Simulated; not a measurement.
# Ag2I2, PBE: a self-consistent calculation at fixed positions

Program: an electronic-structure code (development build), plane waves with its own PAW datasets. The cell is a known structure type with other elements put in, at an estimated volume. It was generated, and needn't be a real material.

## Input

Lengths are in Å, energies in eV and positions fractional. Keys for the starting density, mixing and convergence are left out.

```yaml
crystal:
  lattice:
    - [4.365484, 0.0, 0.0]
    - [0.0, 4.365484, 0.0]
    - [0.0, 0.0, 7.668318]
  atoms:
    - { symbol: Ag, position: [0.5, 0.0, 0.0] }
    - { symbol: Ag, position: [0.0, 0.5, 0.5] }
    - { symbol: I, position: [0.0, 0.0, 0.25] }
    - { symbol: I, position: [0.0, 0.0, 0.75] }
kpoints:
  mp_grid: { grid: [4, 4, 3], shift: [0.0, 0.0, 0.0] }
magnetization:
  spin_polarized: false
scf:
  occupations: { method: fermi_dirac }
  lower_state_search: "off"
hamiltonian:
  pseudopotentials: { kind: paw }
  xc: pbe
basis:
  ecutwfc: 420
```

## Result

- Free energy: -30207.3128 eV per cell, -7551.8282 eV per atom (its zero depends on the PAW datasets)
- Energy extrapolated to zero smearing: -30207.3095 eV per cell
- Valence electrons: 72
- k-points at the start of the run: 12
- Spin: not polarised

Electrons near each atom are the smooth valence density's integral over a sphere (radii in Å: Ag 1.40, I 1.40). The spheres may overlap, only waves up to 11 Å⁻¹ are summed, and the values aren't ionic charges.

| Atom | Electrons |
|---|---|
| Ag 1 | 17.92 |
| Ag 2 | 17.92 |
| I 3 | 15.10 |
| I 4 | 15.10 |

Long-wave Fourier components of the smooth valence density, as its integral over the cell times exp(-iG·r), in electrons:

| h k l | d, Å | Re | Im |
|---|---|---|---|
| 0 1 0 | 4.365 | 26.1 | 0.00 |
| 1 0 0 | 4.365 | 26.1 | 0.00 |
| 0 0 2 | 3.834 | 4.91 | 0.00 |
| 0 1 1 | 3.794 | 29.0 | 0.00 |
| 0 1 -1 | 3.794 | 29.0 | 0.00 |
| 1 0 1 | 3.794 | -29.0 | 0.00 |
| 1 0 -1 | 3.794 | -29.0 | 0.00 |
| 1 1 0 | 3.087 | -5.17 | 0.00 |
| 1 -1 0 | 3.087 | -5.17 | 0.00 |
| 0 1 2 | 2.881 | -19.4 | 0.00 |
| 0 1 -2 | 2.881 | -19.4 | 0.00 |
| 1 0 2 | 2.881 | -19.4 | 0.00 |
| 1 0 -2 | 2.881 | -19.4 | 0.00 |
| 1 1 2 | 2.404 | -37.2 | 0.00 |

This state isn't known to be the ground state.
